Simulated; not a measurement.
# Hg2CuEr, PBE: a self-consistent calculation at fixed positions

Program: an electronic-structure code (development build), plane waves with its own PAW datasets. The cell is a known structure type with other elements put in, then strained and with its atoms displaced. It was generated, and needn't be a real material.

## Input

Lengths are in Å, energies in eV and positions fractional. Keys for the starting density, mixing and convergence are left out.

```yaml
crystal:
  lattice:
    - [0.192984, 3.538893, 3.641965]
    - [3.555539, 0.07976, 3.75519]
    - [3.58427, 3.680849, 0.051029]
  atoms:
    - { symbol: Hg, position: [0.007101, 0.987211, 0.986568] }
    - { symbol: Hg, position: [0.744404, 0.769821, 0.728689] }
    - { symbol: Cu, position: [0.496428, 0.516711, 0.460472] }
    - { symbol: Er, position: [0.270656, 0.230513, 0.253226] }
kpoints:
  mp_grid: { grid: [5, 5, 4], shift: [0.5, 0.0, 0.5] }
magnetization:
  spin_polarized: false
scf:
  occupations: { method: fermi_dirac }
  lower_state_search: "off"
hamiltonian:
  pseudopotentials: { kind: paw }
  xc: pbe
basis:
  ecutwfc: 420
```

## Result

- Free energy: -46338.9093 eV per cell, -11584.7273 eV per atom (its zero depends on the PAW datasets)
- Energy extrapolated to zero smearing: -46338.6068 eV per cell
- Valence electrons: 81
- k-points at the start of the run: 50
- Spin: not polarised

Electrons near each atom are the smooth valence density's integral over a sphere (radii in Å: Hg 1.40, Cu 1.40, Er 1.40). The spheres may overlap, only waves up to 11 Å⁻¹ are summed, and the values aren't ionic charges.

| Atom | Electrons |
|---|---|
| Hg 1 | 18.65 |
| Hg 2 | 18.56 |
| Cu 3 | 18.23 |
| Er 4 | 19.96 |

Long-wave Fourier components of the smooth valence density, as its integral over the cell times exp(-iG·r), in electrons:

| h k l | d, Å | Re | Im |
|---|---|---|---|
| 1 1 1 | 4.249 | 0.41 | 0.93 |
| 0 0 1 | 4.167 | -2.93 | -4.63 |
| 0 1 0 | 4.115 | 3.07 | 1.19 |
| 1 0 0 | 3.946 | -3.85 | -2.65 |
| 1 1 0 | 3.670 | -0.50 | 0.62 |
| 1 0 1 | 3.564 | -0.61 | 4.80 |
| 0 1 1 | 3.466 | -0.59 | 2.74 |
| 0 1 -1 | 2.582 | 46.9 | -5.63 |
| 1 2 1 | 2.581 | 47.9 | 3.35 |
| 1 1 2 | 2.567 | 46.4 | 8.90 |
| 2 1 1 | 2.532 | 47.0 | 2.13 |
| 1 0 -1 | 2.463 | 45.7 | -6.64 |
| 1 -1 0 | 2.409 | 44.6 | -1.08 |
| 2 2 1 | 2.227 | -3.33 | -2.12 |

This state isn't known to be the ground state.
